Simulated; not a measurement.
# Br2N2Sn2, PBE: a self-consistent calculation at fixed positions

Program: an electronic-structure code (development build), plane waves with its own PAW datasets. The cell is a known structure type with other elements put in, then strained and with its atoms displaced. It was generated, and needn't be a real material.

## Input

Lengths are in Å, energies in eV and positions fractional. Keys for the starting density, mixing and convergence are left out.

```yaml
crystal:
  lattice:
    - [4.148047, 0.07421, 0.101026]
    - [0.064194, 3.549021, 0.081095]
    - [0.212138, 0.196856, 8.873906]
  atoms:
    - { symbol: Br, position: [0.244809, 0.241791, 0.33418] }
    - { symbol: Br, position: [0.784157, 0.721219, 0.650295] }
    - { symbol: "N", position: [0.285197, 0.273711, 0.946153] }
    - { symbol: "N", position: [0.726968, 0.726874, 0.031313] }
    - { symbol: Sn, position: [0.237515, 0.825112, 0.100543] }
    - { symbol: Sn, position: [0.748174, 0.256973, 0.875142] }
kpoints:
  mp_grid: { grid: [4, 5, 2], shift: [0.0, 0.5, 0.0] }
magnetization:
  spin_polarized: false
scf:
  occupations: { method: fermi_dirac }
  lower_state_search: "off"
hamiltonian:
  pseudopotentials: { kind: paw }
  xc: pbe
basis:
  ecutwfc: 420
```

## Result

- Free energy: -18382.3064 eV per cell, -3063.7177 eV per atom (its zero depends on the PAW datasets)
- Energy extrapolated to zero smearing: -18382.3059 eV per cell
- Valence electrons: 52
- k-points at the start of the run: 22
- Spin: not polarised

Electrons near each atom are the smooth valence density's integral over a sphere (radii in Å: Br 1.40, N 1.02, Sn 1.40). The spheres may overlap, only waves up to 11 Å⁻¹ are summed, and the values aren't ionic charges.

| Atom | Electrons |
|---|---|
| Br 1 | 6.08 |
| Br 2 | 6.11 |
| N 3 | 4.92 |
| N 4 | 4.82 |
| Sn 5 | 12.40 |
| Sn 6 | 12.46 |

Long-wave Fourier components of the smooth valence density, as its integral over the cell times exp(-iG·r), in electrons:

| h k l | d, Å | Re | Im |
|---|---|---|---|
| 0 0 1 | 8.860 | 21.9 | 1.80 |
| 0 0 2 | 4.430 | 6.72 | 1.20 |
| 1 0 0 | 4.143 | 0.23 | -0.03 |
| 1 0 1 | 3.822 | -18.4 | -1.12 |
| 1 0 -1 | 3.687 | 15.0 | -0.87 |
| 0 1 0 | 3.545 | 2.12 | -1.05 |
| 0 1 1 | 3.342 | 9.20 | -3.38 |
| 0 1 -1 | 3.243 | -4.92 | 3.25 |
| 1 0 2 | 3.099 | -8.43 | -2.91 |
| 1 0 -2 | 2.957 | 6.17 | 0.04 |
| 0 0 3 | 2.953 | 1.97 | -0.07 |
| 0 1 2 | 2.829 | 22.5 | -0.21 |
| 1 1 0 | 2.740 | 3.56 | -3.02 |
| 0 1 -2 | 2.711 | -20.7 | 5.93 |

This state isn't known to be the ground state.
